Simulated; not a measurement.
# Li2Te, PBE0: a self-consistent calculation at fixed positions

Program: an electronic-structure code (development build), plane waves with its own PAW datasets. The cell matches entry 1010875 of the Crystallography Open Database, at 1.041 times its volume per atom.

## Input

Lengths are in Å, energies in eV and positions fractional. Keys for the starting density, mixing and convergence are left out.

```yaml
crystal:
  lattice:
    - [0.0, 3.295581, 3.295581]
    - [3.295581, 0.0, 3.295581]
    - [3.295581, 3.295581, 0.0]
  atoms:
    - { symbol: Li, position: [0.25, 0.25, 0.25] }
    - { symbol: Li, position: [0.75, 0.75, 0.75] }
    - { symbol: Te, position: [0.0, 0.0, 0.0] }
kpoints:
  mp_grid: { grid: [3, 3, 3], shift: [0, 0, 0] }
magnetization:
  spin_polarized: false
scf:
  occupations: { method: fermi_dirac }
hamiltonian:
  pseudopotentials: { kind: paw }
  xc: pbe0
basis:
  ecutwfc: 420
```

## Result

The hybrid ran on the mesh above. Its free energy and density were then corrected to a 5×5×5 mesh, by adding the change that a PBE run showed between the two meshes.

- Free energy: -7396.5380 eV per cell, -2465.5127 eV per atom (its zero depends on the PAW datasets)
- Valence electrons: 22
- k-points at the start of the run: 4
- Spin: not polarised

Electrons near each atom are the smooth valence density's integral over a sphere (radii in Å: Li 1.40, Te 1.40). The spheres may overlap, only waves up to 11 Å⁻¹ are summed, and the values aren't ionic charges.

| Atom | Electrons |
|---|---|
| Li 1 | 2.57 |
| Li 2 | 2.57 |
| Te 3 | 14.22 |

Long-wave Fourier components of the smooth valence density, as its integral over the cell times exp(-iG·r), in electrons:

| h k l | d, Å | Re | Im |
|---|---|---|---|
| 0 1 0 | 3.805 | 11.3 | 0.00 |
| 1 0 0 | 3.805 | 11.3 | 0.00 |
| 0 0 1 | 3.805 | 11.3 | 0.00 |
| 1 1 1 | 3.805 | 11.3 | 0.00 |
| 1 1 0 | 3.296 | 6.39 | 0.00 |
| 0 1 1 | 3.296 | 6.39 | 0.00 |
| 1 0 1 | 3.296 | 6.39 | 0.00 |
| 1 -1 0 | 2.330 | 10.4 | 0.00 |
| 0 1 -1 | 2.330 | 10.4 | 0.00 |
| 1 0 -1 | 2.330 | 10.4 | 0.00 |
| 1 2 1 | 2.330 | 10.4 | 0.00 |
| 2 1 1 | 2.330 | 10.4 | 0.00 |
| 1 1 2 | 2.330 | 10.4 | 0.00 |
| 0 2 1 | 1.987 | 5.84 | 0.00 |

This state isn't known to be the ground state.
